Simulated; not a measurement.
# Pt3SiCe, PBE: a self-consistent calculation at fixed positions

Program: an electronic-structure code (development build), plane waves with its own PAW datasets. The cell is a known structure type with other elements put in, then strained and with its atoms displaced. It was generated, and needn't be a real material.

## Input

Lengths are in Å, energies in eV and positions fractional. Keys for the starting density, mixing and convergence are left out.

```yaml
crystal:
  lattice:
    - [3.983392, 0.067391, 0.010604]
    - [0.067391, 4.19378, -0.004646]
    - [0.013441, -0.005889, 5.221194]
  atoms:
    - { symbol: Pt, position: [0.493447, 0.492826, 0.127493] }
    - { symbol: Si, position: [0.472691, 0.511279, 0.664108] }
    - { symbol: Pt, position: [0.988646, 0.51272, 0.535297] }
    - { symbol: Pt, position: [0.484375, 0.998996, 0.523207] }
    - { symbol: Ce, position: [0.98762, 0.956065, 0.010122] }
kpoints:
  mp_grid: { grid: [5, 4, 4], shift: [0.0, 0.5, 0.5] }
magnetization:
  spin_polarized: false
scf:
  occupations: { method: fermi_dirac }
  lower_state_search: "off"
hamiltonian:
  pseudopotentials: { kind: paw }
  xc: pbe
basis:
  ecutwfc: 420
```

## Result

- Free energy: -44783.5441 eV per cell, -8956.7088 eV per atom (its zero depends on the PAW datasets)
- Energy extrapolated to zero smearing: -44783.4338 eV per cell
- Valence electrons: 70
- k-points at the start of the run: 40
- Spin: not polarised

Electrons near each atom are the smooth valence density's integral over a sphere (radii in Å: Pt 1.40, Si 1.40, Ce 1.40). The spheres may overlap, only waves up to 11 Å⁻¹ are summed, and the values aren't ionic charges.

| Atom | Electrons |
|---|---|
| Pt 1 | 17.17 |
| Si 2 | 5.45 |
| Pt 3 | 17.51 |
| Pt 4 | 17.32 |
| Ce 5 | 9.37 |

Long-wave Fourier components of the smooth valence density, as its integral over the cell times exp(-iG·r), in electrons:

| h k l | d, Å | Re | Im |
|---|---|---|---|
| 0 0 1 | 5.221 | -12.0 | -3.52 |
| 0 1 0 | 4.192 | -9.00 | 2.69 |
| 1 0 0 | 3.982 | -8.58 | -0.73 |
| 0 1 -1 | 3.273 | -2.12 | -5.97 |
| 0 1 1 | 3.265 | -3.30 | 6.03 |
| 1 0 1 | 3.174 | -2.41 | 8.14 |
| 1 0 -1 | 3.158 | -2.16 | -7.13 |
| 1 1 0 | 2.936 | -5.52 | 1.53 |
| 1 -1 0 | 2.841 | -5.25 | -3.10 |
| 0 0 2 | 2.611 | 20.3 | -17.3 |
| 1 1 1 | 2.561 | 27.8 | -7.06 |
| 1 1 -1 | 2.557 | 26.3 | 12.1 |
| 1 -1 1 | 2.501 | 26.6 | -8.00 |
| 1 -1 -1 | 2.490 | 25.9 | 10.7 |

This state isn't known to be the ground state.
